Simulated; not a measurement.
# IrCs2F6, a composed functional: a self-consistent calculation at fixed positions

Program: an electronic-structure code (development build), plane waves with its own PAW datasets. The cell is strained, with displaced atoms. It was generated, and needn't be a real material.

## Input

Lengths are in Å, energies in eV and positions fractional. Keys for the starting density, mixing and convergence are left out.

```yaml
crystal:
  lattice:
    - [6.35983, 0.108957, 0.078458]
    - [-3.085555, 5.282682, 0.052535]
    - [0.062952, 0.085018, 5.109032]
  atoms:
    - { symbol: Ir, position: [0.021161, 0.027226, 0.50634] }
    - { symbol: Cs, position: [0.633028, 0.305766, 0.215945] }
    - { symbol: Cs, position: [0.297217, 0.667239, 0.784889] }
    - { symbol: F, position: [0.161953, 0.30889, 0.302411] }
    - { symbol: F, position: [0.706509, 0.825762, 0.309464] }
    - { symbol: F, position: [0.141658, 0.841934, 0.280371] }
    - { symbol: F, position: [0.282481, 0.145652, 0.705308] }
    - { symbol: F, position: [0.827453, 0.690104, 0.70399] }
    - { symbol: F, position: [0.88637, 0.164291, 0.732807] }
kpoints:
  mp_grid: { grid: [3, 4, 4], shift: [0.0, 0.0, 0.5] }
magnetization:
  spin_polarized: false
scf:
  occupations: { method: fermi_dirac, width: 0.0674 }
  lower_state_search: "off"
hamiltonian:
  pseudopotentials: { kind: paw }
  xc: { exchange: r2scan, correlation: pbe }
basis:
  ecutwfc: 500
```

## Result

- Free energy: -28179.5480 eV per cell, -3131.0609 eV per atom (its zero depends on the PAW datasets)
- Energy extrapolated to zero smearing: -28179.4646 eV per cell
- Valence electrons: 77
- k-points at the start of the run: 24
- Spin: not polarised

Electrons near each atom are the smooth valence density's integral over a sphere (radii in Å: Ir 1.40, Cs 1.40, F 0.96). The spheres may overlap, only waves up to 11 Å⁻¹ are summed, and the values aren't ionic charges.

| Atom | Electrons |
|---|---|
| Ir 1 | 16.88 |
| Cs 2 | 6.70 |
| Cs 3 | 6.71 |
| F 4 | 6.84 |
| F 5 | 6.72 |
| F 6 | 6.74 |
| F 7 | 6.85 |
| F 8 | 6.73 |
| F 9 | 6.80 |

Long-wave Fourier components of the smooth valence density, as its integral over the cell times exp(-iG·r), in electrons:

| h k l | d, Å | Re | Im |
|---|---|---|---|
| 1 0 0 | 5.544 | 20.5 | -3.77 |
| 1 -1 0 | 5.379 | 21.0 | -0.50 |
| 0 1 0 | 5.333 | 17.7 | -2.09 |
| 0 0 1 | 5.106 | -21.1 | 0.84 |
| 1 0 1 | 3.829 | -14.7 | 4.44 |
| 0 1 1 | 3.751 | -12.3 | 1.53 |
| 1 -1 1 | 3.709 | -18.1 | -0.27 |
| 1 -1 -1 | 3.697 | -15.8 | -0.91 |
| 1 0 -1 | 3.686 | -13.9 | -1.49 |
| 0 1 -1 | 3.628 | -15.2 | 0.59 |
| 2 -1 0 | 3.178 | 8.01 | 3.78 |
| 1 1 0 | 3.149 | 5.11 | -4.00 |
| 1 -2 0 | 3.058 | 5.35 | 1.00 |
| 2 0 0 | 2.772 | -8.66 | -4.40 |

This state isn't known to be the ground state.
